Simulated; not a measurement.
# Sn6Gd2, r2SCAN: a self-consistent calculation at fixed positions

Program: an electronic-structure code (development build), plane waves with its own PAW datasets. The cell is strained, with displaced atoms. It was generated, and needn't be a real material.

## Input

Lengths are in Å, energies in eV and positions fractional. Keys for the starting density, mixing and convergence are left out.

```yaml
crystal:
  lattice:
    - [9.20103, 0.001831, 0.009295]
    - [0.000916, 4.525368, 0.033433]
    - [0.004648, 0.033433, 4.585987]
  atoms:
    - { symbol: Sn, position: [0.00485, 0.510412, 0.494354] }
    - { symbol: Sn, position: [0.503133, 0.506536, 0.510089] }
    - { symbol: Sn, position: [0.253945, 0.987109, 0.510624] }
    - { symbol: Sn, position: [0.74037, 0.011788, 0.482239] }
    - { symbol: Sn, position: [0.243271, 0.484107, 0.002189] }
    - { symbol: Sn, position: [0.752325, 0.499046, 0.010605] }
    - { symbol: Gd, position: [0.007925, 0.017216, 0.9957] }
    - { symbol: Gd, position: [0.496679, 0.995378, 0.974681] }
kpoints:
  mp_grid: { grid: [2, 4, 4], shift: [0.5, 0.5, 0.0] }
magnetization:
  spin_polarized: false
scf:
  occupations: { method: fermi_dirac }
  lower_state_search: standard
hamiltonian:
  pseudopotentials: { kind: paw }
  xc: r2scan
basis:
  ecutwfc: 500
```

## Result

- Free energy: -54911.9887 eV per cell, -6863.9986 eV per atom (its zero depends on the PAW datasets)
- Energy extrapolated to zero smearing: -54911.8843 eV per cell
- Valence electrons: 120
- k-points at the start of the run: 16
- Spin: not polarised

Electrons near each atom are the smooth valence density's integral over a sphere (radii in Å: Sn 1.40, Gd 1.40). The spheres may overlap, only waves up to 11 Å⁻¹ are summed, and the values aren't ionic charges.

| Atom | Electrons |
|---|---|
| Sn 1 | 12.31 |
| Sn 2 | 12.32 |
| Sn 3 | 12.32 |
| Sn 4 | 12.30 |
| Sn 5 | 12.33 |
| Sn 6 | 12.30 |
| Gd 7 | 15.96 |
| Gd 8 | 15.96 |

Long-wave Fourier components of the smooth valence density, as the integral over the cell of the density times exp(-iG·r), in electrons:

| h k l | d, Å | Re | Im |
|---|---|---|---|
| 1 0 0 | 9.201 | -0.39 | -1.34 |
| 2 0 0 | 4.601 | 6.22 | -3.25 |
| 0 0 1 | 4.586 | 6.10 | 1.55 |
| 0 1 0 | 4.525 | 6.07 | -1.02 |
| 1 0 1 | 4.107 | 3.96 | -3.50 |
| 1 0 -1 | 4.101 | -0.81 | 1.93 |
| 1 1 0 | 4.061 | -0.95 | -2.47 |
| 1 -1 0 | 4.060 | -2.06 | 0.69 |
| 2 0 1 | 3.251 | 4.46 | 3.75 |
| 0 1 1 | 3.245 | 4.66 | -0.64 |
| 2 0 -1 | 3.244 | 4.81 | -3.07 |
| 2 1 0 | 3.227 | 4.57 | 0.97 |
| 2 -1 0 | 3.225 | 5.12 | -0.81 |
| 0 1 -1 | 3.197 | 4.88 | -4.90 |

This state isn't known to be the ground state. Spin polarisation was switched off, and a magnetic state may lie much lower.
